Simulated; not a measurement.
# Fe2NbGa, PBE: a self-consistent calculation at fixed positions

Program: an electronic-structure code (development build), plane waves with its own PAW datasets. The cell is a known structure type with other elements put in, then strained and with its atoms displaced. It was generated, and needn't be a real material.

## Input

Lengths are in Å, energies in eV and positions fractional. Keys for the starting density, mixing and convergence are left out.

```yaml
crystal:
  lattice:
    - [-0.001399, 3.083389, 3.079656]
    - [3.073566, -0.007846, 3.086103]
    - [3.076133, 3.092402, -0.010413]
  atoms:
    - { symbol: Fe, position: [0.248358, 0.199541, 0.285189] }
    - { symbol: Fe, position: [0.770065, 0.762108, 0.773824] }
    - { symbol: Nb, position: [0.540303, 0.459459, 0.480284] }
    - { symbol: Ga, position: [0.971786, 0.963601, 0.041268] }
kpoints:
  mp_grid: { grid: [5, 5, 5], shift: [0.5, 0.5, 0.0] }
magnetization:
  spin_polarized: false
scf:
  occupations: { method: fermi_dirac }
  lower_state_search: "off"
hamiltonian:
  pseudopotentials: { kind: paw }
  xc: pbe
basis:
  ecutwfc: 420
```

## Result

- Free energy: -17296.4215 eV per cell, -4324.1054 eV per atom (its zero depends on the PAW datasets)
- Energy extrapolated to zero smearing: -17296.3801 eV per cell
- Valence electrons: 58
- k-points at the start of the run: 63
- Spin: not polarised

Electrons near each atom are the smooth valence density's integral over a sphere (radii in Å: Fe 1.40, Nb 1.40, Ga 1.40). The spheres may overlap, only waves up to 11 Å⁻¹ are summed, and the values aren't ionic charges.

| Atom | Electrons |
|---|---|
| Fe 1 | 15.77 |
| Fe 2 | 15.86 |
| Nb 3 | 11.40 |
| Ga 4 | 12.30 |

Long-wave Fourier components of the smooth valence density, as the integral over the cell of the density times exp(-iG·r), in electrons:

| h k l | d, Å | Re | Im |
|---|---|---|---|
| 0 0 1 | 3.571 | 0.74 | -3.40 |
| 0 1 0 | 3.567 | 6.80 | 0.81 |
| 1 0 0 | 3.557 | 3.72 | 3.68 |
| 1 1 1 | 3.555 | -3.84 | 1.14 |
| 1 0 1 | 3.092 | -6.51 | 3.99 |
| 1 1 0 | 3.088 | -7.01 | 2.26 |
| 0 1 1 | 3.075 | -7.27 | 3.84 |
| 0 1 -1 | 2.191 | 27.7 | 9.37 |
| 1 1 2 | 2.181 | 28.5 | -5.18 |
| 1 0 -1 | 2.180 | 28.6 | 3.84 |
| 1 -1 0 | 2.180 | 28.8 | -5.63 |
| 2 1 1 | 2.179 | 28.3 | -1.33 |
| 1 2 1 | 2.178 | 27.3 | 4.24 |
| 1 0 2 | 1.867 | 3.02 | -2.16 |

This state isn't known to be the ground state. Spin polarisation was switched off, and a magnetic state may lie much lower.
